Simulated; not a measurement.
# YbMn2Si2, r2SCAN: a self-consistent calculation at fixed positions

Program: an electronic-structure code (development build), plane waves with its own PAW datasets. The cell is a known structure type with other elements put in, then strained and with its atoms displaced. It was generated, and needn't be a real material.

## Input

Lengths are in Å, energies in eV and positions fractional. Keys for the starting density, mixing and convergence are left out.

```yaml
crystal:
  lattice:
    - [-0.040788, 3.961747, 0.016391]
    - [3.933857, -0.040788, 0.015038]
    - [1.926795, 1.938964, -5.091428]
  atoms:
    - { symbol: Yb, position: [0.004998, 0.000452, 0.995563] }
    - { symbol: Mn, position: [0.758255, 0.227297, 0.499831] }
    - { symbol: Mn, position: [0.249093, 0.739041, 0.506501] }
    - { symbol: Si, position: [0.41399, 0.388652, 0.221819] }
    - { symbol: Si, position: [0.62329, 0.631146, 0.749442] }
kpoints:
  mp_grid: { grid: [5, 5, 4], shift: [0.5, 0.0, 0.0] }
magnetization:
  spin_polarized: false
scf:
  occupations: { method: fermi_dirac }
  lower_state_search: standard
hamiltonian:
  pseudopotentials: { kind: paw }
  xc: r2scan
basis:
  ecutwfc: 500
```

## Result

- Free energy: -22892.9846 eV per cell, -4578.5969 eV per atom (its zero depends on the PAW datasets)
- Energy extrapolated to zero smearing: -22892.8362 eV per cell
- Valence electrons: 62
- k-points at the start of the run: 51
- Spin: not polarised

Electrons near each atom are the smooth valence density's integral over a sphere (radii in Å: Yb 1.40, Mn 1.40, Si 1.40). The spheres may overlap, only waves up to 11 Å⁻¹ are summed, and the values aren't ionic charges.

| Atom | Electrons |
|---|---|
| Yb 1 | 22.05 |
| Mn 2 | 14.78 |
| Mn 3 | 14.77 |
| Si 4 | 3.70 |
| Si 5 | 3.90 |

Long-wave Fourier components of the smooth valence density, as its integral over the cell times exp(-iG·r), in electrons:

| h k l | d, Å | Re | Im |
|---|---|---|---|
| 0 0 1 | 5.107 | -5.22 | 1.15 |
| 1 0 0 | 3.704 | 16.2 | -0.25 |
| 1 0 1 | 3.683 | 15.8 | 0.00 |
| 0 1 0 | 3.680 | 16.6 | 0.21 |
| 0 1 1 | 3.661 | 14.3 | 0.27 |
| 1 -1 0 | 2.820 | -2.19 | 2.03 |
| 1 1 1 | 2.763 | -2.41 | -1.51 |
| 1 0 -1 | 2.593 | 14.7 | -1.04 |
| 0 1 -1 | 2.584 | 15.4 | -0.64 |
| 1 0 2 | 2.571 | 15.4 | 0.43 |
| 0 1 2 | 2.564 | 17.0 | 0.95 |
| 0 0 2 | 2.553 | 32.0 | -0.17 |
| 1 -1 -1 | 2.469 | 32.5 | -2.81 |
| 1 -1 1 | 2.468 | 32.2 | -2.70 |

This state isn't known to be the ground state.
